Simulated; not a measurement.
# Sn4Zr2, PBE: a self-consistent calculation at fixed positions

Program: an electronic-structure code (development build), plane waves with its own PAW datasets. The cell is a known structure type with other elements put in, then strained and with its atoms displaced. It was generated, and needn't be a real material.

## Input

Lengths are in Å, energies in eV and positions fractional. Keys for the starting density, mixing and convergence are left out.

```yaml
crystal:
  lattice:
    - [4.076143, -0.019294, -0.054401]
    - [2.076347, -8.01985, -0.097196]
    - [0.05367, -0.034808, -4.100896]
  atoms:
    - { symbol: Sn, position: [0.746186, 0.506269, 0.755102] }
    - { symbol: Sn, position: [0.223266, 0.507841, 0.259784] }
    - { symbol: Zr, position: [0.093069, 0.795313, 0.743195] }
    - { symbol: Zr, position: [0.884448, 0.207831, 0.244504] }
    - { symbol: Sn, position: [0.4255, 0.115517, 0.722878] }
    - { symbol: Sn, position: [0.563624, 0.88133, 0.250119] }
kpoints:
  mp_grid: { grid: [5, 3, 5], shift: [0.0, 0.5, 0.5] }
magnetization:
  spin_polarized: false
scf:
  occupations: { method: fermi_dirac }
  lower_state_search: "off"
hamiltonian:
  pseudopotentials: { kind: paw }
  xc: pbe
basis:
  ecutwfc: 420
```

## Result

- Free energy: -32466.4449 eV per cell, -5411.0742 eV per atom (its zero depends on the PAW datasets)
- Energy extrapolated to zero smearing: -32466.4069 eV per cell
- Valence electrons: 80
- k-points at the start of the run: 38
- Spin: not polarised

Electrons near each atom are the smooth valence density's integral over a sphere (radii in Å: Sn 1.40, Zr 1.40). The spheres may overlap, only waves up to 11 Å⁻¹ are summed, and the values aren't ionic charges.

| Atom | Electrons |
|---|---|
| Sn 1 | 12.42 |
| Sn 2 | 12.41 |
| Zr 3 | 10.07 |
| Zr 4 | 10.02 |
| Sn 5 | 12.48 |
| Sn 6 | 12.49 |

Long-wave Fourier components of the smooth valence density, as its integral over the cell times exp(-iG·r), in electrons:

| h k l | d, Å | Re | Im |
|---|---|---|---|
| 0 1 0 | 8.009 | -0.80 | 1.26 |
| 0 0 1 | 4.099 | -2.11 | -0.11 |
| 0 2 0 | 4.005 | 8.60 | -1.47 |
| 1 1 0 | 3.958 | -7.96 | -0.14 |
| 1 0 0 | 3.941 | -4.41 | 0.37 |
| 0 1 1 | 3.675 | -2.15 | 0.65 |
| 0 1 -1 | 3.624 | 0.16 | 0.37 |
| 1 2 0 | 3.254 | -12.4 | -0.69 |
| 1 -1 0 | 3.225 | -12.8 | -0.74 |
| 1 1 1 | 2.891 | 5.67 | -1.02 |
| 0 2 1 | 2.889 | 9.30 | 1.57 |
| 1 0 1 | 2.872 | -1.21 | 0.91 |
| 0 2 -1 | 2.841 | -9.90 | 0.71 |
| 1 0 -1 | 2.811 | 3.33 | 2.23 |

This state isn't known to be the ground state.
